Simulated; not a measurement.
# CoC2N2S2, PBE: a self-consistent calculation at fixed positions

Program: an electronic-structure code (development build), plane waves with its own PAW datasets. The cell is disordered. It was generated, and needn't be a real material.

## Input

Lengths are in Å, energies in eV and positions fractional. Keys for the starting density, mixing and convergence are left out.

```yaml
crystal:
  lattice:
    - [4.661127, -1.218176, -0.653135]
    - [-0.373434, 5.045858, -0.965617]
    - [-0.261347, -0.13243, 5.153061]
  atoms:
    - { symbol: Co, position: [0.088739, 0.652505, 0.583441] }
    - { symbol: C, position: [0.084961, 0.113168, 0.352436] }
    - { symbol: C, position: [0.493098, 0.436426, 0.238239] }
    - { symbol: "N", position: [0.408606, 0.876836, 0.265032] }
    - { symbol: "N", position: [0.390813, 0.209594, 0.779576] }
    - { symbol: S, position: [0.693457, 0.782421, 0.91779] }
    - { symbol: S, position: [0.939367, 0.362183, 0.997829] }
kpoints:
  mp_grid: { grid: [4, 4, 4], shift: [0.5, 0.5, 0.5] }
magnetization:
  spin_polarized: false
scf:
  occupations: { method: fermi_dirac }
  lower_state_search: "off"
hamiltonian:
  pseudopotentials: { kind: paw }
  xc: pbe
basis:
  ecutwfc: 420
```

## Result

- Free energy: -8176.9191 eV per cell, -1168.1313 eV per atom (its zero depends on the PAW datasets)
- Energy extrapolated to zero smearing: -8176.7581 eV per cell
- Valence electrons: 47
- k-points at the start of the run: 32
- Spin: not polarised

Electrons near each atom are the smooth valence density's integral over a sphere (radii in Å: Co 1.39, C 1.06, N 1.02, S 1.32). The spheres may overlap, only waves up to 11 Å⁻¹ are summed, and the values aren't ionic charges.

| Atom | Electrons |
|---|---|
| Co 1 | 15.71 |
| C 2 | 2.94 |
| C 3 | 2.90 |
| N 4 | 4.15 |
| N 5 | 4.16 |
| S 6 | 4.82 |
| S 7 | 4.81 |

Long-wave Fourier components of the smooth valence density, as its integral over the cell times exp(-iG·r), in electrons:

| h k l | d, Å | Re | Im |
|---|---|---|---|
| 0 0 1 | 4.884 | -6.16 | 3.96 |
| 0 1 0 | 4.739 | -6.69 | 8.65 |
| 1 0 0 | 4.502 | 7.57 | -8.88 |
| 1 -1 0 | 4.014 | -9.93 | -5.11 |
| 0 1 -1 | 3.996 | 7.27 | -4.86 |
| 1 0 -1 | 3.827 | -10.9 | 4.53 |
| 1 -1 1 | 3.113 | 14.1 | 1.81 |
| 1 -1 -1 | 3.089 | 4.22 | 9.62 |
| 0 1 1 | 3.011 | 0.99 | -12.8 |
| 1 0 1 | 2.958 | -7.43 | 14.6 |
| 1 1 -1 | 2.877 | 8.56 | -5.69 |
| 1 1 0 | 2.821 | -4.32 | 7.50 |
| 1 -2 0 | 2.470 | 4.76 | 13.1 |
| 0 1 -2 | 2.465 | -13.5 | -2.13 |

This state isn't known to be the ground state.
